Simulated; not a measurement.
# Li2Cl8Gd2, r2SCAN: a self-consistent calculation at fixed positions

Program: an electronic-structure code (development build), plane waves with its own PAW datasets. The cell is a slab in vacuum. It was generated, and needn't be a real material.

## Input

Lengths are in Å, energies in eV and positions fractional. Keys for the starting density, mixing and convergence are left out.

```yaml
crystal:
  lattice:
    - [6.552823, 0.0, 0.0]
    - [-0.015186, -6.620255, 0.0]
    - [0.0, 0.0, 22.25200873]
  atoms:
    - { symbol: Li, position: [0.740695, 0.491816, 0.42587521] }
    - { symbol: Li, position: [0.754236, 0.970901, 0.573487] }
    - { symbol: Cl, position: [0.471476, 0.160837, 0.52688021] }
    - { symbol: Cl, position: [0.575485, 0.220798, 0.38198799] }
    - { symbol: Cl, position: [0.0317, 0.806562, 0.526311] }
    - { symbol: Cl, position: [0.916588, 0.778754, 0.38237584] }
    - { symbol: Cl, position: [0.040952, 0.31096, 0.47332401] }
    - { symbol: Cl, position: [0.929858, 0.264542, 0.61773008] }
    - { symbol: Cl, position: [0.473886, 0.659184, 0.47466817] }
    - { symbol: Cl, position: [0.57884, 0.697128, 0.61801201] }
    - { symbol: Gd, position: [0.246608, 0.98892, 0.4292219] }
    - { symbol: Gd, position: [0.25261, 0.483702, 0.5725848] }
kpoints:
  mp_grid: { grid: [3, 3, 1], shift: [0.0, 0.0, 0.0] }
magnetization:
  spin_polarized: false
scf:
  occupations: { method: fermi_dirac, width: 0.0295 }
hamiltonian:
  pseudopotentials: { kind: paw }
  xc: r2scan
efield:
  axis: 3
  dipole_correction: true
  amplitude: -0.218
basis:
  ecutwfc: 500
```

## Result

- Free energy: -27779.8330 eV per cell, -2314.9861 eV per atom (its zero depends on the PAW datasets)
- Energy extrapolated to zero smearing: -27779.8038 eV per cell
- Valence electrons: 98
- k-points at the start of the run: 5
- Spin: not polarised

Electrons near each atom are the smooth valence density's integral over a sphere (radii in Å: Li 1.40, Cl 1.28, Gd 1.40). The spheres may overlap, only waves up to 11 Å⁻¹ are summed, and the values aren't ionic charges.

| Atom | Electrons |
|---|---|
| Li 1 | 2.78 |
| Li 2 | 2.73 |
| Cl 3 | 6.25 |
| Cl 4 | 6.20 |
| Cl 5 | 6.26 |
| Cl 6 | 6.19 |
| Cl 7 | 6.26 |
| Cl 8 | 6.21 |
| Cl 9 | 6.25 |
| Cl 10 | 6.21 |
| Gd 11 | 15.56 |
| Gd 12 | 15.58 |

Long-wave Fourier components of the smooth valence density, as the integral over the cell of the density times exp(-iG·r), in electrons:

| h k l | d, Å | Re | Im |
|---|---|---|---|
| 0 0 1 | 22.252 | -84.9 | 0.30 |
| 0 0 2 | 11.126 | 52.1 | -0.40 |
| 0 0 3 | 7.417 | -14.8 | 0.26 |
| 0 1 0 | 6.620 | -0.57 | -0.51 |
| 1 0 0 | 6.553 | -0.14 | -18.9 |
| 0 1 1 | 6.345 | 1.25 | -11.9 |
| 0 1 -1 | 6.345 | -0.47 | 12.7 |
| 1 0 1 | 6.286 | 0.48 | 19.2 |
| 1 0 -1 | 6.286 | -0.22 | 19.2 |
| 0 1 2 | 5.689 | -1.39 | 20.2 |
| 0 1 -2 | 5.689 | 1.49 | -20.3 |
| 1 0 2 | 5.646 | -0.59 | -18.9 |
| 1 0 -2 | 5.646 | 0.37 | -19.0 |
| 0 0 4 | 5.563 | -12.4 | 0.05 |

This state isn't known to be the ground state. Spin polarisation was switched off, and a magnetic state may lie much lower.
